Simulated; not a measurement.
# FSnCu2, PBE: a self-consistent calculation at fixed positions

Program: an electronic-structure code (development build), plane waves with its own PAW datasets. The cell is a known structure type with other elements put in, then strained and with its atoms displaced. It was generated, and needn't be a real material.

## Input

Lengths are in Å, energies in eV and positions fractional. Keys for the starting density, mixing and convergence are left out.

```yaml
crystal:
  lattice:
    - [0.00238, 3.0668, 3.114151]
    - [3.105552, -0.006156, 3.122687]
    - [3.103024, 3.072808, -0.003627]
  atoms:
    - { symbol: F, position: [0.491644, 0.485938, 0.519016] }
    - { symbol: Sn, position: [0.995084, 0.017214, 0.001019] }
    - { symbol: Cu, position: [0.288609, 0.23314, 0.254837] }
    - { symbol: Cu, position: [0.763056, 0.729825, 0.744354] }
kpoints:
  mp_grid: { grid: [5, 5, 5], shift: [0.0, 0.0, 0.5] }
magnetization:
  spin_polarized: false
scf:
  occupations: { method: fermi_dirac }
  lower_state_search: "off"
hamiltonian:
  pseudopotentials: { kind: paw }
  xc: pbe
basis:
  ecutwfc: 420
```

## Result

- Free energy: -20080.7270 eV per cell, -5020.1817 eV per atom (its zero depends on the PAW datasets)
- Energy extrapolated to zero smearing: -20080.6984 eV per cell
- Valence electrons: 59
- k-points at the start of the run: 63
- Spin: not polarised

Electrons near each atom are the smooth valence density's integral over a sphere (radii in Å: F 0.96, Sn 1.40, Cu 1.40). The spheres may overlap, only waves up to 11 Å⁻¹ are summed, and the values aren't ionic charges.

| Atom | Electrons |
|---|---|
| F 1 | 6.60 |
| Sn 2 | 12.28 |
| Cu 3 | 18.40 |
| Cu 4 | 18.39 |

Long-wave Fourier components of the smooth valence density, as its integral over the cell times exp(-iG·r), in electrons:

| h k l | d, Å | Re | Im |
|---|---|---|---|
| 0 1 0 | 3.584 | 3.01 | -1.57 |
| 0 0 1 | 3.581 | 2.37 | 0.64 |
| 1 1 1 | 3.575 | 7.17 | -1.06 |
| 1 0 0 | 3.571 | 0.87 | 0.40 |
| 1 1 0 | 3.120 | -15.5 | 1.47 |
| 0 1 1 | 3.103 | -15.4 | -4.65 |
| 1 0 1 | 3.073 | -15.0 | 4.50 |
| 1 2 1 | 2.202 | 34.3 | 1.13 |
| 1 0 -1 | 2.199 | 34.2 | -3.04 |
| 0 1 -1 | 2.194 | 34.3 | 3.09 |
| 2 1 1 | 2.185 | 33.5 | -4.85 |
| 1 -1 0 | 2.183 | 33.4 | -6.03 |
| 1 1 2 | 2.183 | 34.2 | -1.93 |
| 1 2 0 | 1.881 | 3.26 | -1.55 |

This state isn't known to be the ground state.
